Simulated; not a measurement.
# Fe2Cr4O8, PBE +U: a self-consistent calculation at fixed positions

Program: an electronic-structure code (development build), plane waves with its own PAW datasets. The cell matches entry 9007325 of the Crystallography Open Database, at 1.039 times its volume per atom.

## Input

Lengths are in Å, energies in eV and positions fractional. Keys for the starting density, mixing and convergence are left out.

```yaml
crystal:
  lattice:
    - [0.0, 4.24232502, 4.24232502]
    - [4.24232502, 0.0, 4.24232502]
    - [4.24232502, 4.24232502, 0.0]
  atoms:
    - { symbol: Fe, position: [0.125, 0.125, 0.125], spin: -4.0 }
    - { symbol: Fe, position: [0.875, 0.875, 0.875], spin: -4.0 }
    - { symbol: Cr, position: [0.5, 0.5, 0.5], spin: 3.0 }
    - { symbol: Cr, position: [0.0, 0.5, 0.5], spin: 3.0 }
    - { symbol: Cr, position: [0.5, 0.5, 0.0], spin: 3.0 }
    - { symbol: Cr, position: [0.5, 0.0, 0.5], spin: 3.0 }
    - { symbol: O, position: [0.26265, 0.26265, 0.26265], spin: 0.0 }
    - { symbol: O, position: [0.28795, 0.73735, 0.73735], spin: 0.0 }
    - { symbol: O, position: [0.26265, 0.26265, 0.71205], spin: 0.0 }
    - { symbol: O, position: [0.73735, 0.28795, 0.73735], spin: 0.0 }
    - { symbol: O, position: [0.71205, 0.26265, 0.26265], spin: 0.0 }
    - { symbol: O, position: [0.73735, 0.73735, 0.73735], spin: 0.0 }
    - { symbol: O, position: [0.26265, 0.71205, 0.26265], spin: 0.0 }
    - { symbol: O, position: [0.73735, 0.73735, 0.28795], spin: 0.0 }
kpoints:
  mp_grid: { grid: [4, 4, 4], shift: [0.0, 0.0, 0.0] }
magnetization:
  spin_polarized: true
scf:
  occupations: { method: fermi_dirac }
  lower_state_search: "off"
hamiltonian:
  pseudopotentials: { kind: paw }
  xc: pbe
  hubbard:
    projectors: all-electron-ortho-atomic
    sites:
      - { species: Cr, l: d, u_eff: 2.09 }
      - { species: O, l: p, u_eff: 6.79 }
basis:
  ecutwfc: 420
```

## Result

- Free energy: -26990.7976 eV per cell, -1927.9141 eV per atom (its zero depends on the PAW datasets)
- Energy extrapolated to zero smearing: -26990.6668 eV per cell
- Valence electrons: 136
- k-points at the start of the run: 8
- Spin: collinear
- Total spin moment of the cell: about 4.0 μB

Electrons near each atom are the smooth valence density's integral over a sphere (radii in Å: Fe 1.40, Cr 1.40, O 0.95). The spheres may overlap, only waves up to 11 Å⁻¹ are summed, and the values aren't ionic charges. The spin moments are the program's own, from other spheres that don't overlap.

| Atom | Electrons | Spin moment, μB |
|---|---|---|
| Fe 1 | 15.41 | -3.38 |
| Fe 2 | 15.41 | -3.38 |
| Cr 3 | 13.77 | 2.56 |
| Cr 4 | 13.77 | 2.56 |
| Cr 5 | 13.77 | 2.56 |
| Cr 6 | 13.77 | 2.56 |
| O 7 | 5.84 | -0.08 |
| O 8 | 5.84 | -0.08 |
| O 9 | 5.84 | -0.08 |
| O 10 | 5.84 | -0.08 |
| O 11 | 5.84 | -0.08 |
| O 12 | 5.84 | -0.08 |
| O 13 | 5.84 | -0.08 |
| O 14 | 5.84 | -0.08 |

Long-wave Fourier components of the smooth valence density, as its integral over the cell times exp(-iG·r), in electrons:

| h k l | d, Å | Re | Im |
|---|---|---|---|
| 0 0 1 | 4.899 | -9.06 | 0.00 |
| 0 1 0 | 4.899 | -9.06 | 0.00 |
| 1 0 0 | 4.899 | -9.06 | 0.00 |
| 1 1 1 | 4.899 | 9.06 | 0.00 |
| 1 2 1 | 3.000 | -23.4 | 0.00 |
| 2 1 1 | 3.000 | -23.4 | 0.00 |
| 0 1 -1 | 3.000 | 23.4 | 0.00 |
| 1 0 -1 | 3.000 | 23.4 | 0.00 |
| 1 1 2 | 3.000 | -23.4 | 0.00 |
| 1 -1 0 | 3.000 | 23.4 | 0.00 |
| 0 1 2 | 2.558 | -29.7 | 0.00 |
| 0 2 1 | 2.558 | -29.7 | 0.00 |
| 1 0 2 | 2.558 | -29.7 | 0.00 |
| 1 1 -1 | 2.558 | 29.7 | 0.00 |

This state isn't known to be the ground state.
